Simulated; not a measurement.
# In2HgF4, PBE: a self-consistent calculation at fixed positions

Program: an electronic-structure code (development build), plane waves with its own PAW datasets. The cell is a known structure type with other elements put in, at an estimated volume. It was generated, and needn't be a real material.

## Input

Lengths are in Å, energies in eV and positions fractional. Keys for the starting density, mixing and convergence are left out.

```yaml
crystal:
  lattice:
    - [0.0, 5.173831, 0.0]
    - [5.173831, 0.0, 0.0]
    - [2.586916, 2.586916, -5.172995]
  atoms:
    - { symbol: In, position: [0.75, 0.25, 0.5] }
    - { symbol: Hg, position: [0.0, 0.0, 0.0] }
    - { symbol: F, position: [0.365, 0.405, 0.73] }
    - { symbol: F, position: [0.595, 0.095, 0.27] }
    - { symbol: F, position: [0.905, 0.865, 0.73] }
    - { symbol: F, position: [0.135, 0.635, 0.27] }
    - { symbol: In, position: [0.5, 0.5, 0.0] }
kpoints:
  mp_grid: { grid: [4, 4, 4], shift: [0.0, 0.0, 0.0] }
magnetization:
  spin_polarized: false
scf:
  occupations: { method: fermi_dirac, width: 0.0558 }
  lower_state_search: "off"
hamiltonian:
  pseudopotentials: { kind: paw }
  xc: pbe
basis:
  ecutwfc: 420
```

## Result

- Free energy: -28241.2297 eV per cell, -4034.4614 eV per atom (its zero depends on the PAW datasets)
- Energy extrapolated to zero smearing: -28241.2118 eV per cell
- Valence electrons: 74
- k-points at the start of the run: 14
- Spin: not polarised

Electrons near each atom are the smooth valence density's integral over a sphere (radii in Å: In 1.40, Hg 1.40, F 0.96). The spheres may overlap, only waves up to 11 Å⁻¹ are summed, and the values aren't ionic charges.

| Atom | Electrons |
|---|---|
| In 1 | 11.27 |
| Hg 2 | 18.47 |
| F 3 | 6.65 |
| F 4 | 6.65 |
| F 5 | 6.65 |
| F 6 | 6.65 |
| In 7 | 11.27 |

Long-wave Fourier components of the smooth valence density, as its integral over the cell times exp(-iG·r), in electrons:

| h k l | d, Å | Re | Im |
|---|---|---|---|
| 0 0 1 | 5.173 | 13.4 | 0.00 |
| 0 1 0 | 4.628 | 6.20 | -7.41 |
| 0 1 1 | 4.628 | 6.20 | 7.41 |
| 1 0 0 | 4.628 | 6.20 | 7.41 |
| 1 0 1 | 4.628 | 6.20 | -7.41 |
| 1 1 1 | 3.659 | 13.9 | 0.00 |
| 1 -1 0 | 3.659 | 13.9 | 0.00 |
| 1 1 0 | 2.987 | 27.6 | 21.3 |
| 1 1 2 | 2.987 | 27.6 | -21.3 |
| 1 -1 1 | 2.987 | 27.6 | 21.3 |
| 1 -1 -1 | 2.987 | 27.6 | -21.3 |
| 0 1 2 | 2.870 | 4.80 | -8.68 |
| 0 1 -1 | 2.870 | 4.80 | 8.68 |
| 1 0 2 | 2.870 | 4.80 | 8.68 |

This state isn't known to be the ground state.
